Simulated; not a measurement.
# Sn4Au4Mg4, r2SCAN: a self-consistent calculation at fixed positions

Program: an electronic-structure code (development build), plane waves with its own PAW datasets. The cell is strained, with displaced atoms. It was generated, and needn't be a real material.

## Input

Lengths are in Å, energies in eV and positions fractional. Keys for the starting density, mixing and convergence are left out.

```yaml
crystal:
  lattice:
    - [-3.180318, 6.345432, 3.201905]
    - [3.149101, -3.156353, 6.339868]
    - [3.167062, 3.167733, -0.00329]
  atoms:
    - { symbol: Sn, position: [0.9937, 0.99476, 0.023948] }
    - { symbol: Sn, position: [0.999486, 0.516523, 0.48698] }
    - { symbol: Sn, position: [0.505646, 0.740412, 0.745665] }
    - { symbol: Sn, position: [0.513715, 0.256293, 0.24201] }
    - { symbol: Au, position: [0.133372, 0.193815, 0.448892] }
    - { symbol: Au, position: [0.129977, 0.674275, 0.930658] }
    - { symbol: Au, position: [0.619848, 0.940758, 0.16124] }
    - { symbol: Au, position: [0.633734, 0.43621, 0.675783] }
    - { symbol: Mg, position: [0.247812, 0.378107, 0.848057] }
    - { symbol: Mg, position: [0.239213, 0.867336, 0.36792] }
    - { symbol: Mg, position: [0.744609, 0.117194, 0.646158] }
    - { symbol: Mg, position: [0.763378, 0.629524, 0.122431] }
kpoints:
  mp_grid: { grid: [3, 3, 4], shift: [0.0, 0.0, 0.0] }
magnetization:
  spin_polarized: false
scf:
  occupations: { method: fermi_dirac }
  lower_state_search: "off"
hamiltonian:
  pseudopotentials: { kind: paw }
  xc: r2scan
basis:
  ecutwfc: 500
```

## Result

- Free energy: -84519.3499 eV per cell, -7043.2792 eV per atom (its zero depends on the PAW datasets)
- Energy extrapolated to zero smearing: -84519.2956 eV per cell
- Valence electrons: 172
- k-points at the start of the run: 19
- Spin: not polarised

Electrons near each atom are the smooth valence density's integral over a sphere (radii in Å: Sn 1.40, Au 1.40, Mg 1.40). The spheres may overlap, only waves up to 11 Å⁻¹ are summed, and the values aren't ionic charges.

| Atom | Electrons |
|---|---|
| Sn 1 | 12.32 |
| Sn 2 | 12.41 |
| Sn 3 | 12.36 |
| Sn 4 | 12.36 |
| Au 5 | 18.04 |
| Au 6 | 18.17 |
| Au 7 | 18.11 |
| Au 8 | 18.14 |
| Mg 9 | 9.06 |
| Mg 10 | 8.99 |
| Mg 11 | 9.03 |
| Mg 12 | 9.02 |

Long-wave Fourier components of the smooth valence density, as its integral over the cell times exp(-iG·r), in electrons:

| h k l | d, Å | Re | Im |
|---|---|---|---|
| 0 1 0 | 7.640 | -2.92 | 1.31 |
| 1 0 0 | 7.352 | 0.50 | 1.27 |
| 1 -1 0 | 5.808 | -2.02 | -0.50 |
| 1 1 0 | 4.902 | -1.23 | 3.83 |
| 0 0 1 | 4.286 | 0.84 | 1.30 |
| 1 0 1 | 4.284 | -1.22 | 1.20 |
| 0 2 0 | 3.820 | 1.03 | -2.71 |
| 1 -1 1 | 3.820 | -7.78 | 4.59 |
| 0 1 1 | 3.816 | 4.73 | -0.10 |
| 2 0 0 | 3.676 | 4.39 | -56.4 |
| 0 1 -1 | 3.664 | 9.62 | 54.0 |
| 1 1 1 | 3.659 | 5.61 | 51.5 |
| 1 -2 0 | 3.650 | 9.20 | 54.8 |
| 2 -1 0 | 3.554 | 3.67 | -1.88 |

This state isn't known to be the ground state.
